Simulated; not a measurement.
# CePd3, PBE: a self-consistent calculation at fixed positions

Program: an electronic-structure code (development build), plane waves with its own PAW datasets. The cell is a known structure type with other elements put in, at an estimated volume. It was generated, and needn't be a real material.

## Input

Lengths are in Å, energies in eV and positions fractional. Keys for the starting density, mixing and convergence are left out.

```yaml
crystal:
  lattice:
    - [4.179743, 0.0, 0.0]
    - [0.0, 4.179743, 0.0]
    - [0.0, 0.0, 4.179743]
  atoms:
    - { symbol: Ce, position: [0.0, 0.0, 0.0] }
    - { symbol: Pd, position: [0.0, 0.5, 0.5] }
    - { symbol: Pd, position: [0.5, 0.0, 0.5] }
    - { symbol: Pd, position: [0.5, 0.5, 0.0] }
kpoints:
  mp_grid: { grid: [4, 4, 4], shift: [0.0, 0.0, 0.0] }
magnetization:
  spin_polarized: false
scf:
  occupations: { method: fermi_dirac }
  lower_state_search: "off"
hamiltonian:
  pseudopotentials: { kind: paw }
  xc: pbe
basis:
  ecutwfc: 420
```

## Result

- Free energy: -27497.4385 eV per cell, -6874.3596 eV per atom (its zero depends on the PAW datasets)
- Energy extrapolated to zero smearing: -27497.3641 eV per cell
- Valence electrons: 66
- k-points at the start of the run: 10
- Spin: not polarised

Electrons near each atom are the smooth valence density's integral over a sphere (radii in Å: Ce 1.40, Pd 1.40). The spheres may overlap, only waves up to 11 Å⁻¹ are summed, and the values aren't ionic charges.

| Atom | Electrons |
|---|---|
| Ce 1 | 9.46 |
| Pd 2 | 17.28 |
| Pd 3 | 17.28 |
| Pd 4 | 17.28 |

Long-wave Fourier components of the smooth valence density, as its integral over the cell times exp(-iG·r), in electrons:

| h k l | d, Å | Re | Im |
|---|---|---|---|
| 0 0 1 | 4.180 | -7.22 | 0.00 |
| 0 1 0 | 4.180 | -7.22 | 0.00 |
| 1 0 0 | 4.180 | -7.22 | 0.00 |
| 0 1 1 | 2.955 | -7.07 | 0.00 |
| 0 1 -1 | 2.955 | -7.07 | 0.00 |
| 1 0 1 | 2.955 | -7.07 | 0.00 |
| 1 0 -1 | 2.955 | -7.07 | 0.00 |
| 1 1 0 | 2.955 | -7.07 | 0.00 |
| 1 -1 0 | 2.955 | -7.07 | 0.00 |
| 1 1 1 | 2.413 | 31.1 | 0.00 |
| 1 1 -1 | 2.413 | 31.1 | 0.00 |
| 1 -1 1 | 2.413 | 31.1 | 0.00 |
| 1 -1 -1 | 2.413 | 31.1 | 0.00 |
| 0 0 2 | 2.090 | 25.4 | 0.00 |

This state isn't known to be the ground state.
